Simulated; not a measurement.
# Ir4Lu4Si4, r2SCAN: a self-consistent calculation at fixed positions

Program: an electronic-structure code (development build), plane waves with its own PAW datasets. The cell is disordered. It was generated, and needn't be a real material.

## Input

Lengths are in Å, energies in eV and positions fractional. Keys for the starting density, mixing and convergence are left out.

```yaml
crystal:
  lattice:
    - [6.801981, 0.383967, -0.580548]
    - [0.712393, 6.139733, 0.242565]
    - [0.378616, -0.163881, 5.407352]
  atoms:
    - { symbol: Ir, position: [0.988002, 0.09868, 0.162449] }
    - { symbol: Ir, position: [0.425328, 0.065017, 0.934657] }
    - { symbol: Ir, position: [0.612347, 0.267865, 0.236983] }
    - { symbol: Ir, position: [0.084943, 0.589575, 0.596203] }
    - { symbol: Lu, position: [0.785548, 0.054829, 0.677594] }
    - { symbol: Lu, position: [0.595919, 0.618472, 0.852718] }
    - { symbol: Lu, position: [0.351106, 0.976188, 0.435749] }
    - { symbol: Lu, position: [0.223042, 0.501662, 0.112819] }
    - { symbol: Si, position: [0.770212, 0.833323, 0.194075] }
    - { symbol: Si, position: [0.103951, 0.234898, 0.782137] }
    - { symbol: Si, position: [0.775286, 0.533115, 0.424696] }
    - { symbol: Si, position: [0.156712, 0.875986, 0.847234] }
kpoints:
  mp_grid: { grid: [3, 3, 4], shift: [0.5, 0.0, 0.0] }
magnetization:
  spin_polarized: false
scf:
  occupations: { method: fermi_dirac, width: 0.1485 }
  lower_state_search: "off"
hamiltonian:
  pseudopotentials: { kind: paw }
  xc: r2scan
basis:
  ecutwfc: 500
```

## Result

- Free energy: -109331.6388 eV per cell, -9110.9699 eV per atom (its zero depends on the PAW datasets)
- Energy extrapolated to zero smearing: -109331.4122 eV per cell
- Valence electrons: 184
- k-points at the start of the run: 19
- Spin: not polarised

Electrons near each atom are the smooth valence density's integral over a sphere (radii in Å: Ir 1.40, Lu 1.40, Si 1.40). The spheres may overlap, only waves up to 11 Å⁻¹ are summed, and the values aren't ionic charges.

| Atom | Electrons |
|---|---|
| Ir 1 | 16.21 |
| Ir 2 | 16.32 |
| Ir 3 | 16.21 |
| Ir 4 | 16.16 |
| Lu 5 | 23.03 |
| Lu 6 | 22.97 |
| Lu 7 | 22.99 |
| Lu 8 | 23.03 |
| Si 9 | 3.68 |
| Si 10 | 4.13 |
| Si 11 | 3.81 |
| Si 12 | 4.22 |

Long-wave Fourier components of the smooth valence density, as its integral over the cell times exp(-iG·r), in electrons:

| h k l | d, Å | Re | Im |
|---|---|---|---|
| 1 0 0 | 6.740 | -15.2 | -7.62 |
| 0 1 0 | 6.098 | 16.8 | -7.92 |
| 0 0 1 | 5.421 | 10.6 | 2.75 |
| 1 1 0 | 4.953 | 2.84 | 9.79 |
| 1 0 -1 | 4.266 | 13.8 | 0.84 |
| 1 -1 0 | 4.187 | -15.5 | 13.8 |
| 1 0 1 | 4.184 | -36.4 | -7.06 |
| 0 1 1 | 4.093 | -44.0 | -2.82 |
| 0 1 -1 | 4.011 | -1.22 | -8.77 |
| 1 1 1 | 3.660 | 9.42 | -4.12 |
| 1 1 -1 | 3.653 | -0.73 | 5.86 |
| 2 0 0 | 3.370 | -10.9 | -9.90 |
| 1 -1 -1 | 3.357 | 39.6 | 6.71 |
| 1 -1 1 | 3.272 | 16.5 | 24.1 |

This state isn't known to be the ground state.
